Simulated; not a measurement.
# P15Cr8, PBE: a self-consistent calculation at fixed positions

Program: an electronic-structure code (development build), plane waves with its own PAW datasets. The cell is a crystal's, with a point defect. It was generated, and needn't be a real material. It carries a charge of +1 e.

## Input

Lengths are in Å, energies in eV and positions fractional. Keys for the starting density, mixing and convergence are left out.

```yaml
crystal:
  lattice:
    - [-0.010597, 6.09987, 0.004181]
    - [8.270472, -3.064277, -0.002688]
    - [-0.620613, 1.521783, -6.198602]
  atoms:
    - { symbol: P, position: [0.311655, 0.42735, 0.637669] }
    - { symbol: P, position: [0.363063, 0.940437, 0.6244] }
    - { symbol: P, position: [0.753888, 0.392302, 0.593783] }
    - { symbol: P, position: [0.824651, 0.908157, 0.565814] }
    - { symbol: P, position: [0.187426, 0.096183, 0.425404] }
    - { symbol: P, position: [0.161463, 0.57431, 0.375119] }
    - { symbol: P, position: [0.715181, 0.092824, 0.410746] }
    - { symbol: P, position: [0.692191, 0.574585, 0.367111] }
    - { symbol: P, position: [0.100767, 0.11585, 0.002558] }
    - { symbol: P, position: [0.062902, 0.647174, 0.014437] }
    - { symbol: P, position: [0.560867, 0.646918, 0.943478] }
    - { symbol: P, position: [0.445279, 0.368633, 0.006631] }
    - { symbol: P, position: [0.449903, 0.864424, 0.006029] }
    - { symbol: P, position: [0.930336, 0.34885, 0.041028] }
    - { symbol: P, position: [0.947986, 0.857741, 0.012938] }
    - { symbol: Cr, position: [0.384644, 0.180451, 0.730791] }
    - { symbol: Cr, position: [0.420773, 0.697458, 0.713307] }
    - { symbol: Cr, position: [0.968027, 0.211692, 0.751459] }
    - { symbol: Cr, position: [0.952192, 0.692535, 0.717115] }
    - { symbol: Cr, position: [0.047692, 0.300666, 0.301448] }
    - { symbol: Cr, position: [0.072293, 0.803152, 0.271438] }
    - { symbol: Cr, position: [0.585853, 0.320576, 0.290436] }
    - { symbol: Cr, position: [0.568974, 0.802821, 0.313213] }
kpoints:
  mp_grid: { grid: [3, 3, 3], shift: [0.5, 0.5, 0.0] }
magnetization:
  spin_polarized: false
scf:
  occupations: { method: fermi_dirac }
  lower_state_search: "off"
hamiltonian:
  pseudopotentials: { kind: paw }
  xc: pbe
total_charge: 1
basis:
  ecutwfc: 420
```

## Result

- Free energy: -38370.5190 eV per cell, -1668.2834 eV per atom (its zero depends on the PAW datasets)
- Energy extrapolated to zero smearing: -38370.2770 eV per cell
- Valence electrons: 186
- k-points at the start of the run: 14
- Spin: not polarised

Electrons near each atom are the smooth valence density's integral over a sphere (radii in Å: P 1.39, Cr 1.40). The spheres may overlap, only waves up to 11 Å⁻¹ are summed, and the values aren't ionic charges.

| Atom | Electrons |
|---|---|
| P 1 | 4.71 |
| P 2 | 4.94 |
| P 3 | 4.75 |
| P 4 | 4.82 |
| P 5 | 4.75 |
| P 6 | 4.64 |
| P 7 | 4.81 |
| P 8 | 4.83 |
| P 9 | 5.20 |
| P 10 | 5.51 |
| P 11 | 5.23 |
| P 12 | 4.76 |
| P 13 | 4.88 |
| P 14 | 5.26 |
| P 15 | 5.36 |
| Cr 16 | 14.36 |
| Cr 17 | 14.32 |
| Cr 18 | 13.91 |
| Cr 19 | 13.80 |
| Cr 20 | 14.19 |
| Cr 21 | 14.39 |
| Cr 22 | 14.01 |
| Cr 23 | 13.77 |

Long-wave Fourier components of the smooth valence density, as the integral over the cell of the density times exp(-iG·r), in electrons:

| h k l | d, Å | Re | Im |
|---|---|---|---|
| 0 1 0 | 8.224 | -3.44 | 2.89 |
| 0 0 1 | 6.200 | -17.8 | 0.76 |
| 1 0 0 | 5.611 | 7.03 | -6.16 |
| 1 -1 0 | 5.539 | 3.50 | 0.56 |
| 0 1 -1 | 5.205 | -1.72 | -0.82 |
| 1 -1 1 | 4.782 | 1.29 | 2.32 |
| 0 1 1 | 4.730 | -0.35 | 2.94 |
| 1 0 1 | 4.623 | 16.3 | -5.79 |
| 0 2 0 | 4.112 | -59.9 | 3.73 |
| 1 1 0 | 4.065 | 0.10 | -9.87 |
| 1 -2 0 | 3.984 | 2.58 | 6.72 |
| 1 0 -1 | 3.813 | -5.22 | -1.29 |
| 1 -2 1 | 3.773 | -6.08 | 1.41 |
| 1 -1 -1 | 3.689 | 3.72 | -5.81 |

This state isn't known to be the ground state. Spin polarisation was switched off, and a magnetic state may lie much lower.
